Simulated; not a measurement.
# Hf2V4, PBE: a self-consistent calculation at fixed positions

Program: an electronic-structure code (development build), plane waves with its own PAW datasets. The cell is strained, with displaced atoms. It was generated, and needn't be a real material.

## Input

Lengths are in Å, energies in eV and positions fractional. Keys for the starting density, mixing and convergence are left out.

```yaml
crystal:
  lattice:
    - [0.014809, 3.767621, 3.799923]
    - [3.754643, 0.020692, 3.79404]
    - [3.753359, 3.760453, 0.021976]
  atoms:
    - { symbol: Hf, position: [0.963706, 0.004616, 0.963042] }
    - { symbol: Hf, position: [0.242546, 0.289241, 0.258988] }
    - { symbol: V, position: [0.551945, 0.6796, 0.6123] }
    - { symbol: V, position: [0.080559, 0.621264, 0.688016] }
    - { symbol: V, position: [0.641113, 0.62485, 0.131241] }
    - { symbol: V, position: [0.620444, 0.182857, 0.57825] }
kpoints:
  mp_grid: { grid: [4, 4, 4], shift: [0.5, 0.5, 0.5] }
magnetization:
  spin_polarized: false
scf:
  occupations: { method: fermi_dirac }
  lower_state_search: "off"
hamiltonian:
  pseudopotentials: { kind: paw }
  xc: pbe
basis:
  ecutwfc: 420
```

## Result

- Free energy: -43091.3583 eV per cell, -7181.8930 eV per atom (its zero depends on the PAW datasets)
- Energy extrapolated to zero smearing: -43091.1922 eV per cell
- Valence electrons: 104
- k-points at the start of the run: 32
- Spin: not polarised

Electrons near each atom are the smooth valence density's integral over a sphere (radii in Å: Hf 1.40, V 1.40). The spheres may overlap, only waves up to 11 Å⁻¹ are summed, and the values aren't ionic charges.

| Atom | Electrons |
|---|---|
| Hf 1 | 23.98 |
| Hf 2 | 23.94 |
| V 3 | 12.33 |
| V 4 | 12.38 |
| V 5 | 12.44 |
| V 6 | 12.32 |

Long-wave Fourier components of the smooth valence density, as its integral over the cell times exp(-iG·r), in electrons:

| h k l | d, Å | Re | Im |
|---|---|---|---|
| 1 1 1 | 4.366 | 6.34 | 18.0 |
| 1 0 0 | 4.343 | 6.69 | -2.82 |
| 0 1 0 | 4.334 | 0.87 | -6.66 |
| 0 0 1 | 4.332 | 5.40 | -2.60 |
| 1 1 0 | 3.786 | 0.47 | 7.00 |
| 1 0 1 | 3.754 | 8.55 | 10.7 |
| 0 1 1 | 3.747 | -4.54 | 10.9 |
| 2 1 1 | 2.675 | 29.7 | -1.49 |
| 1 2 1 | 2.669 | 29.3 | 1.05 |
| 1 0 -1 | 2.657 | 32.5 | -1.87 |
| 1 1 2 | 2.656 | 26.9 | 2.51 |
| 0 1 -1 | 2.656 | 31.2 | -2.81 |
| 1 -1 0 | 2.647 | 29.0 | 8.41 |
| 2 2 1 | 2.287 | 15.7 | -11.3 |

This state isn't known to be the ground state.
